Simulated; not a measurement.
# AgAsSe2, r2SCANh: a self-consistent calculation at fixed positions

Program: an electronic-structure code (development build), plane waves with its own PAW datasets. The cell matches entry 1509200 of the Crystallography Open Database, at 1.038 times its volume per atom.

## Input

Lengths are in Å, energies in eV and positions fractional. Keys for the starting density, mixing and convergence are left out.

```yaml
crystal:
  lattice:
    - [3.963522, 0.0, 0.0]
    - [-1.981761, 3.432511, 0.0]
    - [-1.981761, 1.144167, 6.876179]
  atoms:
    - { symbol: Ag, position: [0.5, 0.5, 0.5] }
    - { symbol: As, position: [0.0, 0.0, 0.0] }
    - { symbol: Se, position: [0.26, 0.74, 0.78] }
    - { symbol: Se, position: [0.74, 0.26, 0.22] }
kpoints:
  mp_grid: { grid: [3, 3, 2], shift: [0, 0, 0] }
magnetization:
  spin_polarized: false
scf:
  occupations: { method: fermi_dirac }
hamiltonian:
  pseudopotentials: { kind: paw }
  xc: r2scanh
basis:
  ecutwfc: 500
```

## Result

The hybrid ran on the mesh above. Its free energy and density were then corrected to a 5×5×3 mesh, by adding the change that an r2SCAN run showed between the two meshes.

- Free energy: -23423.6266 eV per cell, -5855.9067 eV per atom (its zero depends on the PAW datasets)
- Valence electrons: 66
- k-points at the start of the run: 8
- Spin: not polarised

Electrons near each atom are the smooth valence density's integral over a sphere (radii in Å: Ag 1.40, As 1.40, Se 1.40). The spheres may overlap, only waves up to 11 Å⁻¹ are summed, and the values aren't ionic charges.

| Atom | Electrons |
|---|---|
| Ag 1 | 17.82 |
| As 2 | 13.66 |
| Se 3 | 14.94 |
| Se 4 | 14.94 |

Long-wave Fourier components of the smooth valence density, as its integral over the cell times exp(-iG·r), in electrons:

| h k l | d, Å | Re | Im |
|---|---|---|---|
| 0 0 1 | 6.876 | 1.71 | 0.00 |
| 0 0 2 | 3.438 | 2.61 | 0.00 |
| 0 1 0 | 3.386 | -4.50 | 0.00 |
| 1 0 0 | 3.386 | -4.50 | 0.00 |
| 1 -1 -1 | 3.386 | -4.50 | 0.00 |
| 0 1 1 | 3.257 | 1.10 | 0.00 |
| 1 -1 0 | 3.257 | 1.10 | 0.00 |
| 1 0 -1 | 3.257 | 1.10 | 0.00 |
| 1 -1 -2 | 2.857 | 42.2 | 0.00 |
| 0 1 -1 | 2.857 | 42.2 | 0.00 |
| 1 0 1 | 2.857 | 42.2 | 0.00 |
| 0 1 2 | 2.639 | -8.52 | 0.00 |
| 1 0 -2 | 2.639 | -8.52 | 0.00 |
| 1 -1 1 | 2.639 | -8.51 | 0.00 |

This state isn't known to be the ground state.
